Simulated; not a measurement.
# Si4Re4La2, PBE: a self-consistent calculation at fixed positions

Program: an electronic-structure code (development build), plane waves with its own PAW datasets. The cell is strained, with displaced atoms. It was generated, and needn't be a real material.

## Input

Lengths are in Å, energies in eV and positions fractional. Keys for the starting density, mixing and convergence are left out.

```yaml
crystal:
  lattice:
    - [0.001086, 4.128403, 0.012728]
    - [4.294774, 0.00111, -0.013336]
    - [2.181049, 2.032458, -10.606858]
  atoms:
    - { symbol: Si, position: [0.609231, 0.376087, 0.292844] }
    - { symbol: Si, position: [0.411822, 0.647502, 0.703713] }
    - { symbol: Re, position: [0.998086, 0.732107, 0.577128] }
    - { symbol: Re, position: [0.034009, 0.266394, 0.426896] }
    - { symbol: Re, position: [0.482342, 0.225673, 0.578731] }
    - { symbol: Re, position: [0.538963, 0.76817, 0.426322] }
    - { symbol: La, position: [0.124954, 0.928929, 0.166851] }
    - { symbol: La, position: [0.864353, 0.102971, 0.836154] }
    - { symbol: Si, position: [0.718766, 0.494791, 0.066141] }
    - { symbol: Si, position: [0.317634, 0.529175, 0.929907] }
kpoints:
  mp_grid: { grid: [5, 4, 2], shift: [0.0, 0.0, 0.0] }
magnetization:
  spin_polarized: false
scf:
  occupations: { method: fermi_dirac }
  lower_state_search: "off"
hamiltonian:
  pseudopotentials: { kind: paw }
  xc: pbe
basis:
  ecutwfc: 420
```

## Result

- Free energy: -58520.1142 eV per cell, -5852.0114 eV per atom (its zero depends on the PAW datasets)
- Energy extrapolated to zero smearing: -58520.0346 eV per cell
- Valence electrons: 98
- k-points at the start of the run: 22
- Spin: not polarised

Electrons near each atom are the smooth valence density's integral over a sphere (radii in Å: Si 1.40, Re 1.40, La 1.40). The spheres may overlap, only waves up to 11 Å⁻¹ are summed, and the values aren't ionic charges.

| Atom | Electrons |
|---|---|
| Si 1 | 3.82 |
| Si 2 | 3.93 |
| Re 3 | 13.94 |
| Re 4 | 13.88 |
| Re 5 | 13.88 |
| Re 6 | 13.88 |
| La 7 | 8.26 |
| La 8 | 8.26 |
| Si 9 | 3.45 |
| Si 10 | 3.45 |

Long-wave Fourier components of the smooth valence density, as its integral over the cell times exp(-iG·r), in electrons:

| h k l | d, Å | Re | Im |
|---|---|---|---|
| 0 0 1 | 10.606 | -35.9 | 0.69 |
| 0 0 2 | 5.303 | 19.8 | -0.68 |
| 0 1 1 | 4.214 | 4.47 | -0.75 |
| 0 1 0 | 4.204 | 4.38 | -0.52 |
| 1 0 0 | 4.057 | 3.95 | -0.09 |
| 1 0 1 | 4.048 | 0.65 | 0.27 |
| 0 1 2 | 3.681 | 1.37 | -0.23 |
| 0 1 -1 | 3.661 | -0.51 | -0.22 |
| 1 0 -1 | 3.575 | 6.01 | 1.48 |
| 1 0 2 | 3.556 | -7.83 | -0.66 |
| 0 0 3 | 3.535 | -12.4 | 0.64 |
| 0 1 3 | 3.028 | -7.56 | 1.01 |
| 0 1 -2 | 3.009 | -7.53 | 0.98 |
| 1 1 1 | 2.977 | -4.98 | 0.49 |

This state isn't known to be the ground state.
